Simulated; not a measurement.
# Er2, r2SCAN: a self-consistent calculation at fixed positions

Program: an electronic-structure code (development build), plane waves with its own PAW datasets. The cell matches entry 9010995 of the Crystallography Open Database, at 0.999 times its volume per atom.

## Input

Lengths are in Å, energies in eV and positions fractional. Keys for the starting density, mixing and convergence are left out.

```yaml
crystal:
  lattice:
    - [1.778494, 3.080441, 0.0]
    - [-1.778494, 3.080441, 0.0]
    - [0.0, 0.0, 5.584556]
  atoms:
    - { symbol: Er, position: [0.33333, 0.33334, 0.25] }
    - { symbol: Er, position: [0.66666, 0.66667, 0.75] }
kpoints:
  mp_grid: { grid: [6, 6, 3], shift: [0.0, 0.0, 0.5] }
magnetization:
  spin_polarized: false
scf:
  occupations: { method: fermi_dirac, width: 0.0116 }
hamiltonian:
  pseudopotentials: { kind: paw }
  xc: r2scan
basis:
  ecutwfc: 500
```

## Result

- Free energy: -24192.7665 eV per cell, -12096.3832 eV per atom (its zero depends on the PAW datasets)
- Energy extrapolated to zero smearing: -24192.7541 eV per cell
- Valence electrons: 44
- k-points at the start of the run: 56 (the crystal's symmetry wasn't imposed)
- Spin: not polarised

Electrons near each atom are the smooth valence density's integral over a sphere (radii in Å: Er 1.40). The spheres may overlap, only waves up to 11 Å⁻¹ are summed, and the values aren't ionic charges.

| Atom | Electrons |
|---|---|
| Er 1 | 20.00 |
| Er 2 | 20.00 |

Long-wave Fourier components of the smooth valence density, as its integral over the cell times exp(-iG·r), in electrons:

| h k l | d, Å | Re | Im |
|---|---|---|---|
| 0 1 0 | 3.080 | -14.7 | 0.00 |
| 1 0 0 | 3.080 | -14.7 | 0.00 |
| 1 1 0 | 3.080 | -14.7 | 0.00 |
| 0 0 2 | 2.792 | -27.6 | 0.00 |
| 0 1 1 | 2.697 | -23.4 | 0.00 |
| 0 1 -1 | 2.697 | 23.4 | 0.00 |
| 1 0 1 | 2.697 | -23.4 | 0.00 |
| 1 0 -1 | 2.697 | 23.4 | 0.00 |
| 1 1 1 | 2.697 | 23.4 | 0.00 |
| 1 1 -1 | 2.697 | -23.4 | 0.00 |
| 0 1 2 | 2.069 | 10.8 | 0.00 |
| 0 1 -2 | 2.069 | 10.8 | 0.00 |
| 1 0 2 | 2.069 | 10.8 | 0.00 |
| 1 0 -2 | 2.069 | 10.8 | 0.00 |

This state isn't known to be the ground state.
